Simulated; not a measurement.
# LuCu5, a composed functional: a self-consistent calculation at fixed positions

Program: an electronic-structure code (development build), plane waves with its own PAW datasets. The cell is a known structure type with other elements put in, at an estimated volume. It was generated, and needn't be a real material.

## Input

Lengths are in Å, energies in eV and positions fractional. Keys for the starting density, mixing and convergence are left out.

```yaml
crystal:
  lattice:
    - [2.493073, 4.318126, 0.0]
    - [-2.493073, 4.318126, 0.0]
    - [0.0, 0.0, 4.028028]
  atoms:
    - { symbol: Lu, position: [0.0, 0.0, 0.0] }
    - { symbol: Cu, position: [0.3333, 0.3334, 0.0] }
    - { symbol: Cu, position: [0.6666, 0.6667, 0.0] }
    - { symbol: Cu, position: [0.5, 0.5, 0.5] }
    - { symbol: Cu, position: [0.5, 0.0, 0.5] }
    - { symbol: Cu, position: [0.0, 0.5, 0.5] }
kpoints:
  mp_grid: { grid: [4, 4, 5], shift: [0.0, 0.0, 0.5] }
magnetization:
  spin_polarized: false
scf:
  occupations: { method: fermi_dirac }
  lower_state_search: "off"
hamiltonian:
  pseudopotentials: { kind: paw }
  xc:
    exchange: { pbe: { weight: 1.0, kappa: 1.057, mu: 0.2036 } }
    correlation: pbesol
basis:
  ecutwfc: 420
```

## Result

- Free energy: -47860.6005 eV per cell, -7976.7667 eV per atom (its zero depends on the PAW datasets)
- Energy extrapolated to zero smearing: -47860.5282 eV per cell
- Valence electrons: 120
- k-points at the start of the run: 21
- Spin: not polarised

Electrons near each atom are the smooth valence density's integral over a sphere (radii in Å: Lu 1.40, Cu 1.40). The spheres may overlap, only waves up to 11 Å⁻¹ are summed, and the values aren't ionic charges.

| Atom | Electrons |
|---|---|
| Lu 1 | 22.77 |
| Cu 2 | 18.83 |
| Cu 3 | 18.83 |
| Cu 4 | 18.91 |
| Cu 5 | 18.91 |
| Cu 6 | 18.91 |

Long-wave Fourier components of the smooth valence density, as the integral over the cell of the density times exp(-iG·r), in electrons:

| h k l | d, Å | Re | Im |
|---|---|---|---|
| 0 1 0 | 4.318 | -12.8 | 0.01 |
| 1 0 0 | 4.318 | -12.8 | -0.01 |
| 1 1 0 | 4.318 | -12.8 | 0.00 |
| 0 0 1 | 4.028 | 3.58 | 0.00 |
| 0 1 1 | 2.946 | 17.0 | 0.00 |
| 0 1 -1 | 2.946 | 17.0 | 0.00 |
| 1 0 1 | 2.946 | 17.0 | 0.00 |
| 1 0 -1 | 2.946 | 17.0 | 0.00 |
| 1 1 1 | 2.946 | 17.0 | 0.00 |
| 1 1 -1 | 2.946 | 17.0 | 0.00 |
| 1 -1 0 | 2.493 | 28.3 | 0.02 |
| 1 2 0 | 2.493 | 28.3 | -0.01 |
| 2 1 0 | 2.493 | 28.3 | 0.01 |
| 0 2 0 | 2.159 | 37.5 | 0.01 |

This state isn't known to be the ground state.
